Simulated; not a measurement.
# O3Sr, a composed functional: a self-consistent calculation at fixed positions

Program: an electronic-structure code (development build), plane waves with its own PAW datasets. The cell is a known structure type with other elements put in, at an estimated volume. It was generated, and needn't be a real material.

## Input

Lengths are in Å, energies in eV and positions fractional. Keys for the starting density, mixing and convergence are left out.

```yaml
crystal:
  lattice:
    - [3.767744, 0.0, 0.0]
    - [0.0, 3.767744, 0.0]
    - [0.0, 0.0, 3.767744]
  atoms:
    - { symbol: O, position: [0.0, 0.5, 0.5] }
    - { symbol: O, position: [0.5, 0.0, 0.5] }
    - { symbol: O, position: [0.5, 0.5, 0.0] }
    - { symbol: Sr, position: [0.0, 0.0, 0.0] }
kpoints:
  mp_grid: { grid: [3, 3, 3], shift: [0, 0, 0] }
magnetization:
  spin_polarized: false
scf:
  occupations: { method: gaussian, width: 0.0899 }
hamiltonian:
  pseudopotentials: { kind: paw }
  xc:
    exchange: pbe
    correlation: pbe
    exx: { coeff: 0.231, omega: 0.208 }
basis:
  ecutwfc: 420
```

## Result

The hybrid ran on the mesh above. Its free energy and density were then corrected to a 5×5×5 mesh, by adding the change that a PBE run showed between the two meshes.

- Free energy: -5239.5945 eV per cell, -1309.8986 eV per atom (its zero depends on the PAW datasets)
- Valence electrons: 28
- k-points at the start of the run: 4
- Spin: not polarised

Electrons near each atom are the smooth valence density's integral over a sphere (radii in Å: O 0.95, Sr 1.40). The spheres may overlap, only waves up to 11 Å⁻¹ are summed, and the values aren't ionic charges.

| Atom | Electrons |
|---|---|
| O 1 | 5.27 |
| O 2 | 5.27 |
| O 3 | 5.27 |
| Sr 4 | 8.05 |

Long-wave Fourier components of the smooth valence density, as its integral over the cell times exp(-iG·r), in electrons:

| h k l | d, Å | Re | Im |
|---|---|---|---|
| 0 0 1 | 3.768 | 1.11 | 0.00 |
| 0 1 0 | 3.768 | 1.11 | 0.00 |
| 1 0 0 | 3.768 | 1.11 | 0.00 |
| 0 1 1 | 2.664 | -0.14 | 0.00 |
| 0 1 -1 | 2.664 | -0.14 | 0.00 |
| 1 0 1 | 2.664 | -0.14 | 0.00 |
| 1 0 -1 | 2.664 | -0.14 | 0.00 |
| 1 1 0 | 2.664 | -0.14 | 0.00 |
| 1 -1 0 | 2.664 | -0.14 | 0.00 |
| 1 1 1 | 2.175 | 12.5 | 0.00 |
| 1 1 -1 | 2.175 | 12.5 | 0.00 |
| 1 -1 1 | 2.175 | 12.5 | 0.00 |
| 1 -1 -1 | 2.175 | 12.5 | 0.00 |
| 0 0 2 | 1.884 | 9.87 | 0.00 |

This state isn't known to be the ground state.
